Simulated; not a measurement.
# KI, PBE: a self-consistent calculation at fixed positions

Program: an electronic-structure code (development build), plane waves with its own PAW datasets. The cell matches entry 9008654 of the Crystallography Open Database, at 0.972 times its volume per atom.

## Input

Lengths are in Å, energies in eV and positions fractional. Keys for the starting density, mixing and convergence are left out.

```yaml
crystal:
  lattice:
    - [0.0, 3.49944, 3.49944]
    - [3.49944, 0.0, 3.49944]
    - [3.49944, 3.49944, 0.0]
  atoms:
    - { symbol: K, position: [0.0, 0.0, 0.0], spin: 0.5 }
    - { symbol: I, position: [0.5, 0.5, 0.5], spin: 0.5 }
kpoints:
  mp_grid: { grid: [5, 5, 5], shift: [0.0, 0.0, 0.0] }
magnetization:
  spin_polarized: true
scf:
  occupations: { method: fermi_dirac, width: 0.0231 }
hamiltonian:
  pseudopotentials: { kind: paw }
  xc: pbe
basis:
  ecutwfc: 420
total_charge: 1.0
```

## Result

- Free energy: -9055.7725 eV per cell, -4527.8863 eV per atom (its zero depends on the PAW datasets)
- Energy extrapolated to zero smearing: -9055.7662 eV per cell
- Valence electrons: 25
- k-points at the start of the run: 10
- Spin: collinear
- Total spin moment of the cell: about 1.0 μB

Electrons near each atom are the smooth valence density's integral over a sphere (radii in Å: K 1.40, I 1.40). The spheres may overlap, only waves up to 11 Å⁻¹ are summed, and the values aren't ionic charges. The spin moments are the program's own, from other spheres that don't overlap.

| Atom | Electrons | Spin moment, μB |
|---|---|---|
| K 1 | 7.78 | 0.02 |
| I 2 | 14.80 | 0.81 |

Long-wave Fourier components of the smooth valence density, as its integral over the cell times exp(-iG·r), in electrons:

| h k l | d, Å | Re | Im |
|---|---|---|---|
| 0 0 1 | 4.041 | -6.10 | 0.00 |
| 0 1 0 | 4.041 | -6.10 | 0.00 |
| 1 0 0 | 4.041 | -6.10 | 0.00 |
| 1 1 1 | 4.041 | -6.10 | 0.00 |
| 0 1 1 | 3.499 | 17.0 | 0.00 |
| 1 0 1 | 3.499 | 17.0 | 0.00 |
| 1 1 0 | 3.499 | 17.0 | 0.00 |
| 1 2 1 | 2.474 | 12.5 | 0.00 |
| 2 1 1 | 2.474 | 12.5 | 0.00 |
| 0 1 -1 | 2.474 | 12.5 | 0.00 |
| 1 0 -1 | 2.474 | 12.5 | 0.00 |
| 1 1 2 | 2.474 | 12.5 | 0.00 |
| 1 -1 0 | 2.474 | 12.5 | 0.00 |
| 0 1 2 | 2.110 | -3.70 | 0.00 |

This state isn't known to be the ground state.
